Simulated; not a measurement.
# Ga4S6, PBE: a self-consistent calculation at fixed positions

Program: an electronic-structure code (development build), plane waves with its own PAW datasets. The cell is a known structure type with other elements put in, at an estimated volume, with no exact symmetry. It was generated, and needn't be a real material.

## Input

Lengths are in Å, energies in eV and positions fractional. Keys for the starting density, mixing and convergence are left out.

```yaml
crystal:
  lattice:
    - [-0.03342647, 6.26130213, -0.04613849]
    - [5.46577298, -3.15967916, 0.06497089]
    - [3.52025316, 0.02434815, -5.79783162]
  atoms:
    - { symbol: Ga, position: [0.419074, 0.058127, 0.84739], spin: 0.1 }
    - { symbol: Ga, position: [0.680892, 0.11094, 0.360928], spin: 0.1 }
    - { symbol: Ga, position: [0.1247, 0.424039, 0.907513], spin: 0.1 }
    - { symbol: Ga, position: [0.237305, 0.428905, 0.38983], spin: 0.1 }
    - { symbol: S, position: [0.092876, 0.062513, 0.943764], spin: 0.1 }
    - { symbol: S, position: [0.846469, 0.91242, 0.544583], spin: 0.1 }
    - { symbol: S, position: [0.248344, 0.67083, 0.531901], spin: 0.1 }
    - { symbol: S, position: [0.445904, 0.650875, 0.009751], spin: 0.1 }
    - { symbol: S, position: [0.769108, 0.366892, 0.975178], spin: 0.1 }
    - { symbol: S, position: [0.545553, 0.379743, 0.481116], spin: 0.1 }
kpoints:
  mp_grid: { grid: [4, 4, 3], shift: [0.0, 0.5, 0.5] }
magnetization:
  spin_polarized: true
scf:
  occupations: { method: fermi_dirac, width: 0.0249 }
hamiltonian:
  pseudopotentials: { kind: paw }
  xc: pbe
basis:
  ecutwfc: 420
total_charge: -1.0
```

## Result

- Free energy: -20538.5879 eV per cell, -2053.8588 eV per atom (its zero depends on the PAW datasets)
- Energy extrapolated to zero smearing: -20538.5819 eV per cell
- Valence electrons: 89
- k-points at the start of the run: 24
- Spin: collinear, with every site's spin moment under 0.01 μB

Electrons near each atom are the smooth valence density's integral over a sphere (radii in Å: Ga 1.40, S 1.32). The spheres may overlap, only waves up to 11 Å⁻¹ are summed, and the values aren't ionic charges.

| Atom | Electrons |
|---|---|
| Ga 1 | 12.39 |
| Ga 2 | 12.47 |
| Ga 3 | 13.12 |
| Ga 4 | 12.60 |
| S 5 | 5.64 |
| S 6 | 5.46 |
| S 7 | 5.67 |
| S 8 | 5.53 |
| S 9 | 5.57 |
| S 10 | 5.54 |

Long-wave Fourier components of the smooth valence density, as its integral over the cell times exp(-iG·r), in electrons:

| h k l | d, Å | Re | Im |
|---|---|---|---|
| 0 0 1 | 5.824 | -0.14 | 3.42 |
| 1 -1 0 | 5.244 | -12.0 | 18.2 |
| 1 0 0 | 5.164 | -7.13 | -13.3 |
| 0 1 1 | 5.161 | -2.96 | 2.43 |
| 0 1 0 | 4.679 | -3.75 | -18.8 |
| 1 0 1 | 4.595 | 14.0 | -5.19 |
| 1 -1 -1 | 4.572 | -14.5 | -4.42 |
| 1 -1 1 | 3.454 | 6.02 | -6.95 |
| 1 0 -1 | 3.398 | -4.18 | -7.86 |
| 0 1 2 | 3.364 | 9.35 | 0.47 |
| 1 -2 -1 | 3.155 | 3.20 | -23.1 |
| 2 -1 0 | 3.130 | 19.5 | 6.16 |
| 1 1 1 | 3.127 | 1.58 | -32.0 |
| 0 1 -1 | 2.978 | 2.12 | -4.77 |

This state isn't known to be the ground state.
